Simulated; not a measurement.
# B2Sn5Rh6, r2SCAN: a self-consistent calculation at fixed positions

Program: an electronic-structure code (development build), plane waves with its own PAW datasets. The cell is strained, with displaced atoms. It was generated, and needn't be a real material.

## Input

Lengths are in Å, energies in eV and positions fractional. Keys for the starting density, mixing and convergence are left out.

```yaml
crystal:
  lattice:
    - [3.388101, 5.868394, 0.000328]
    - [-3.353657, 5.848508, -0.028847]
    - [0.024831, -0.014014, 5.762997]
  atoms:
    - { symbol: B, position: [0.987919, 0.9945, 0.468638] }
    - { symbol: Sn, position: [0.998316, 0.595025, 0.957662] }
    - { symbol: Sn, position: [0.59639, 0.389681, 0.979078] }
    - { symbol: Sn, position: [0.36855, 0.0157, 0.952781] }
    - { symbol: B, position: [0.976161, 0.997793, 0.008494] }
    - { symbol: Sn, position: [0.339611, 0.355189, 0.550951] }
    - { symbol: Sn, position: [0.650475, 0.673114, 0.483281] }
    - { symbol: Rh, position: [0.237224, 0.762823, 0.263109] }
    - { symbol: Rh, position: [0.753222, 0.989989, 0.753343] }
    - { symbol: Rh, position: [0.010974, 0.283788, 0.186794] }
    - { symbol: Rh, position: [0.251124, 0.76327, 0.718914] }
    - { symbol: Rh, position: [0.762924, 0.966074, 0.222474] }
    - { symbol: Rh, position: [0.055542, 0.192602, 0.716156] }
kpoints:
  mp_grid: { grid: [3, 3, 3], shift: [0.0, 0.5, 0.5] }
magnetization:
  spin_polarized: false
scf:
  occupations: { method: fermi_dirac, width: 0.0862 }
  lower_state_search: "off"
hamiltonian:
  pseudopotentials: { kind: paw }
  xc: r2scan
basis:
  ecutwfc: 500
```

## Result

- Free energy: -69000.1076 eV per cell, -5307.7006 eV per atom (its zero depends on the PAW datasets)
- Energy extrapolated to zero smearing: -69000.0586 eV per cell
- Valence electrons: 178
- k-points at the start of the run: 14
- Spin: not polarised

Electrons near each atom are the smooth valence density's integral over a sphere (radii in Å: B 1.15, Sn 1.40, Rh 1.40). The spheres may overlap, only waves up to 11 Å⁻¹ are summed, and the values aren't ionic charges.

| Atom | Electrons |
|---|---|
| B 1 | 3.00 |
| Sn 2 | 12.43 |
| Sn 3 | 12.23 |
| Sn 4 | 12.61 |
| B 5 | 3.07 |
| Sn 6 | 12.20 |
| Sn 7 | 12.13 |
| Rh 8 | 16.47 |
| Rh 9 | 16.51 |
| Rh 10 | 16.41 |
| Rh 11 | 16.60 |
| Rh 12 | 16.54 |
| Rh 13 | 16.66 |

Long-wave Fourier components of the smooth valence density, as its integral over the cell times exp(-iG·r), in electrons:

| h k l | d, Å | Re | Im |
|---|---|---|---|
| 1 1 0 | 5.858 | 11.8 | -0.03 |
| 1 0 0 | 5.858 | 17.3 | -7.87 |
| 0 1 0 | 5.828 | 19.1 | 4.47 |
| 0 0 1 | 5.763 | 12.7 | 10.7 |
| 1 0 1 | 4.119 | 16.8 | 1.63 |
| 0 1 -1 | 4.118 | -0.81 | -14.2 |
| 1 1 -1 | 4.118 | -1.60 | 0.32 |
| 1 1 1 | 4.098 | -4.44 | 0.75 |
| 1 0 -1 | 4.098 | 0.42 | 9.58 |
| 0 1 1 | 4.078 | 9.98 | -3.37 |
| 2 1 0 | 3.388 | -26.4 | -27.8 |
| 1 2 0 | 3.371 | -13.3 | 25.4 |
| 1 -1 0 | 3.371 | -2.45 | 22.2 |
| 2 2 0 | 2.929 | -15.8 | 3.85 |

This state isn't known to be the ground state.
